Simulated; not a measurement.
# FeO3La, RPBE with spin-orbit coupling: a self-consistent calculation at fixed positions

Program: an electronic-structure code (development build), plane waves with its own PAW datasets. The cell is strained, with displaced atoms. It was generated, and needn't be a real material.

## Input

Lengths are in Å, energies in eV and positions fractional. Keys for the starting density, mixing and convergence are left out.

```yaml
crystal:
  lattice:
    - [3.905688, 0.017547, -0.005404]
    - [0.017547, 3.89992, 0.013807]
    - [-0.005404, 0.013807, 3.801581]
  atoms:
    - { symbol: Fe, position: [0.485303, 0.512559, 0.477667], spin: 4, spin_axis: [-0.00142, 0.00363, 0.99999] }
    - { symbol: O, position: [0.461532, 0.493004, 0.016153] }
    - { symbol: O, position: [0.985848, 0.492649, 0.433275] }
    - { symbol: O, position: [0.484598, 0.98964, 0.476231] }
    - { symbol: La, position: [0.972517, 0.038641, 0.985935] }
kpoints:
  mp_grid: { grid: [5, 5, 5], shift: [0.0, 0.5, 0.0] }
magnetization:
  noncollinear: true
  spin_orbit: true
scf:
  occupations: { method: methfessel_paxton, width: 0.0719 }
hamiltonian:
  pseudopotentials: { kind: paw_fr }
  xc: rpbe
basis:
  ecutwfc: 420
```

## Result

- Free energy: -12461.6717 eV per cell, -2492.3343 eV per atom (its zero depends on the PAW datasets)
- Energy extrapolated to zero smearing: -12461.6714 eV per cell
- Valence electrons: 45
- k-points at the start of the run: 125
- Spin: spinor wavefunctions
- Total spin moment of the cell: about (0.3, 2.6, 0.3) μB

Electrons near each atom are the smooth valence density's integral over a sphere (radii in Å: Fe 1.40, O 0.95, La 1.40). The spheres may overlap, only waves up to 11 Å⁻¹ are summed, and the values aren't ionic charges. The spin moments are the program's own, under a smooth weight round each atom that overlaps its neighbours', so an atom can show some of a neighbour's spin and they needn't add up to the total.

| Atom | Electrons | Spin moment (x, y, z), μB |
|---|---|---|
| Fe 1 | 16.92 | 0.29, 2.29, 0.26 |
| O 2 | 5.75 | 0.04, 0.35, 0.04 |
| O 3 | 5.71 | 0.03, 0.24, 0.03 |
| O 4 | 5.71 | 0.04, 0.29, 0.03 |
| La 5 | 8.14 | 0.00, 0.00, 0.00 |

Long-wave Fourier components of the smooth valence density, as the integral over the cell of the density times exp(-iG·r), in electrons:

| h k l | d, Å | Re | Im |
|---|---|---|---|
| 1 0 0 | 3.906 | -12.0 | -1.44 |
| 0 1 0 | 3.900 | -12.3 | -0.53 |
| 0 0 1 | 3.801 | -11.5 | -4.61 |
| 1 1 0 | 2.772 | 9.91 | -0.18 |
| 1 -1 0 | 2.747 | 9.36 | 3.74 |
| 0 1 1 | 2.732 | 9.45 | 1.36 |
| 1 0 -1 | 2.728 | 10.3 | -0.49 |
| 1 0 1 | 2.720 | 9.86 | 1.69 |
| 0 1 -1 | 2.712 | 9.12 | -5.20 |
| 1 1 1 | 2.243 | 2.70 | 2.20 |
| 1 1 -1 | 2.236 | 2.97 | 1.24 |
| 1 -1 -1 | 2.234 | 2.78 | -0.29 |
| 1 -1 1 | 2.219 | 2.99 | 0.66 |
| 2 0 0 | 1.953 | 17.6 | 4.36 |

This state isn't known to be the ground state.
